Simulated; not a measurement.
# Tl4O6C2, r2SCAN: a self-consistent calculation at fixed positions

Program: an electronic-structure code (development build), plane waves with its own PAW datasets. The cell is a slab in vacuum. It was generated, and needn't be a real material.

## Input

Lengths are in Å, energies in eV and positions fractional. Keys for the starting density, mixing and convergence are left out.

```yaml
crystal:
  lattice:
    - [6.655797, 0.0, 0.0]
    - [-0.985947, -6.442745, 0.0]
    - [0.0, 0.0, 15.230502]
  atoms:
    - { symbol: Tl, position: [0.785598, 0.683522, 0.009856] }
    - { symbol: Tl, position: [0.971784, 0.134506, 0.139622] }
    - { symbol: Tl, position: [0.343016, 0.629195, 0.103528] }
    - { symbol: Tl, position: [0.461997, 0.192774, 0.051448] }
    - { symbol: O, position: [0.172112, 0.961535, 0.019277] }
    - { symbol: O, position: [0.470403, 0.699769, 0.254243] }
    - { symbol: O, position: [0.636282, 0.868498, 0.128177] }
    - { symbol: O, position: [0.960483, 0.78466, 0.186472] }
    - { symbol: O, position: [0.755055, 0.485815, 0.176559] }
    - { symbol: O, position: [0.6661, 0.048492, 0.262383] }
    - { symbol: C, position: [0.847928, 0.639621, 0.220656] }
    - { symbol: C, position: [0.606429, 0.868587, 0.207499] }
kpoints:
  mp_grid: { grid: [3, 3, 1], shift: [0.0, 0.5, 0.0] }
magnetization:
  spin_polarized: false
scf:
  occupations: { method: fermi_dirac }
  lower_state_search: "off"
hamiltonian:
  pseudopotentials: { kind: paw }
  xc: r2scan
basis:
  ecutwfc: 500
```

## Result

- Free energy: -49738.1332 eV per cell, -4144.8444 eV per atom (its zero depends on the PAW datasets)
- Energy extrapolated to zero smearing: -49738.0514 eV per cell
- Valence electrons: 96
- k-points at the start of the run: 5
- Spin: not polarised

Electrons near each atom are the smooth valence density's integral over a sphere (radii in Å: Tl 1.40, O 0.95, C 1.06). The spheres may overlap, only waves up to 11 Å⁻¹ are summed, and the values aren't ionic charges.

| Atom | Electrons |
|---|---|
| Tl 1 | 11.14 |
| Tl 2 | 11.17 |
| Tl 3 | 11.22 |
| Tl 4 | 11.20 |
| O 5 | 5.44 |
| O 6 | 5.60 |
| O 7 | 6.10 |
| O 8 | 5.96 |
| O 9 | 5.84 |
| O 10 | 5.63 |
| C 11 | 5.17 |
| C 12 | 5.17 |

Long-wave Fourier components of the smooth valence density, as its integral over the cell times exp(-iG·r), in electrons:

| h k l | d, Å | Re | Im |
|---|---|---|---|
| 0 0 1 | 15.230 | 58.5 | -57.4 |
| 0 0 2 | 7.615 | 1.74 | -48.3 |
| 1 0 0 | 6.579 | -8.14 | 15.7 |
| 0 1 0 | 6.443 | 8.04 | 18.7 |
| 1 0 1 | 6.040 | 10.1 | 8.55 |
| 1 0 -1 | 6.040 | -16.1 | -1.43 |
| 0 1 1 | 5.934 | 15.9 | 3.33 |
| 0 1 -1 | 5.934 | -8.18 | 13.5 |
| 0 0 3 | 5.077 | -7.95 | -11.6 |
| 1 -1 0 | 4.997 | 10.6 | 1.35 |
| 1 0 2 | 4.979 | 1.63 | -11.6 |
| 1 0 -2 | 4.979 | -4.16 | -11.7 |
| 0 1 2 | 4.919 | 4.48 | -7.34 |
| 0 1 -2 | 4.919 | -4.75 | -2.55 |

This state isn't known to be the ground state.
